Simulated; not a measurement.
# Se4Na2Fe2, PBE: a self-consistent calculation at fixed positions

Program: an electronic-structure code (development build), plane waves with its own PAW datasets. The cell is disordered. It was generated, and needn't be a real material.

## Input

Lengths are in Å, energies in eV and positions fractional. Keys for the starting density, mixing and convergence are left out.

```yaml
crystal:
  lattice:
    - [5.576401, -0.249563, -0.430746]
    - [-0.574195, 5.982323, -0.100108]
    - [-1.235525, -0.666749, 6.670948]
  atoms:
    - { symbol: Se, position: [0.328044, 0.775142, 0.467193] }
    - { symbol: Se, position: [0.884741, 0.547727, 0.116291] }
    - { symbol: Se, position: [0.285387, 0.318453, 0.273388] }
    - { symbol: Se, position: [0.164215, 0.363428, 0.839311] }
    - { symbol: Na, position: [0.739021, 0.988372, 0.867158] }
    - { symbol: Na, position: [0.7937, 0.123978, 0.386854] }
    - { symbol: Fe, position: [0.282502, 0.875837, 0.055898] }
    - { symbol: Fe, position: [0.601195, 0.456735, 0.688873] }
kpoints:
  mp_grid: { grid: [4, 3, 3], shift: [0.5, 0.0, 0.5] }
magnetization:
  spin_polarized: false
scf:
  occupations: { method: fermi_dirac }
  lower_state_search: "off"
hamiltonian:
  pseudopotentials: { kind: paw }
  xc: pbe
basis:
  ecutwfc: 420
```

## Result

- Free energy: -33804.3124 eV per cell, -4225.5390 eV per atom (its zero depends on the PAW datasets)
- Energy extrapolated to zero smearing: -33803.9987 eV per cell
- Valence electrons: 114
- k-points at the start of the run: 18
- Spin: not polarised

Electrons near each atom are the smooth valence density's integral over a sphere (radii in Å: Se 1.40, Na 1.40, Fe 1.40). The spheres may overlap, only waves up to 11 Å⁻¹ are summed, and the values aren't ionic charges.

| Atom | Electrons |
|---|---|
| Se 1 | 14.71 |
| Se 2 | 14.70 |
| Se 3 | 14.71 |
| Se 4 | 14.69 |
| Na 5 | 8.24 |
| Na 6 | 8.20 |
| Fe 7 | 14.90 |
| Fe 8 | 14.91 |

Long-wave Fourier components of the smooth valence density, as its integral over the cell times exp(-iG·r), in electrons:

| h k l | d, Å | Re | Im |
|---|---|---|---|
| 0 0 1 | 6.536 | 9.73 | -5.48 |
| 0 1 0 | 5.897 | -16.6 | -4.22 |
| 1 0 0 | 5.341 | -4.79 | -18.7 |
| 1 0 -1 | 4.818 | 30.3 | 5.65 |
| 0 1 -1 | 4.710 | -5.19 | 8.50 |
| 1 -1 0 | 4.340 | -8.69 | 4.23 |
| 0 1 1 | 4.108 | 4.16 | -5.74 |
| 1 -1 -1 | 3.829 | 4.93 | -20.0 |
| 1 0 1 | 3.680 | 4.11 | -9.06 |
| 1 1 0 | 3.663 | 0.72 | -7.39 |
| 1 1 -1 | 3.641 | -24.0 | -11.1 |
| 1 -1 1 | 3.434 | -10.7 | 2.41 |
| 0 0 2 | 3.268 | -3.31 | 4.41 |
| 1 0 -2 | 3.196 | -6.03 | -10.6 |

This state isn't known to be the ground state.
